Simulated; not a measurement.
# Hg3Th, PBE: a self-consistent calculation at fixed positions

Program: an electronic-structure code (development build), plane waves with its own PAW datasets. The cell is a known structure type with other elements put in, at an estimated volume. It was generated, and needn't be a real material.

## Input

Lengths are in Å, energies in eV and positions fractional. Keys for the starting density, mixing and convergence are left out.

```yaml
crystal:
  lattice:
    - [4.636687, 0.0, 0.0]
    - [0.0, 4.636687, 0.0]
    - [0.0, 0.0, 4.636687]
  atoms:
    - { symbol: Hg, position: [0.0, 0.5, 0.5] }
    - { symbol: Hg, position: [0.5, 0.0, 0.5] }
    - { symbol: Hg, position: [0.5, 0.5, 0.0] }
    - { symbol: Th, position: [0.0, 0.0, 0.0] }
kpoints:
  mp_grid: { grid: [4, 4, 4], shift: [0.5, 0.5, 0.5] }
magnetization:
  spin_polarized: false
scf:
  occupations: { method: fermi_dirac }
  lower_state_search: "off"
hamiltonian:
  pseudopotentials: { kind: paw }
  xc: pbe
basis:
  ecutwfc: 420
```

## Result

- Free energy: -54674.8594 eV per cell, -13668.7148 eV per atom (its zero depends on the PAW datasets)
- Energy extrapolated to zero smearing: -54674.8116 eV per cell
- Valence electrons: 72
- k-points at the start of the run: 4
- Spin: not polarised

Electrons near each atom are the smooth valence density's integral over a sphere (radii in Å: Hg 1.40, Th 1.40). The spheres may overlap, only waves up to 11 Å⁻¹ are summed, and the values aren't ionic charges.

| Atom | Electrons |
|---|---|
| Hg 1 | 18.63 |
| Hg 2 | 18.63 |
| Hg 3 | 18.63 |
| Th 4 | 8.46 |

Long-wave Fourier components of the smooth valence density, as the integral over the cell of the density times exp(-iG·r), in electrons:

| h k l | d, Å | Re | Im |
|---|---|---|---|
| 0 0 1 | 4.637 | -9.11 | 0.00 |
| 0 1 0 | 4.637 | -9.11 | 0.00 |
| 1 0 0 | 4.637 | -9.11 | 0.00 |
| 0 1 1 | 3.279 | -9.01 | 0.00 |
| 0 1 -1 | 3.279 | -9.01 | 0.00 |
| 1 0 1 | 3.279 | -9.01 | 0.00 |
| 1 0 -1 | 3.279 | -9.01 | 0.00 |
| 1 1 0 | 3.279 | -9.01 | 0.00 |
| 1 -1 0 | 3.279 | -9.01 | 0.00 |
| 1 1 1 | 2.677 | 36.5 | 0.00 |
| 1 1 -1 | 2.677 | 36.5 | 0.00 |
| 1 -1 1 | 2.677 | 36.5 | 0.00 |
| 1 -1 -1 | 2.677 | 36.5 | 0.00 |
| 0 0 2 | 2.318 | 30.6 | 0.00 |

This state isn't known to be the ground state.
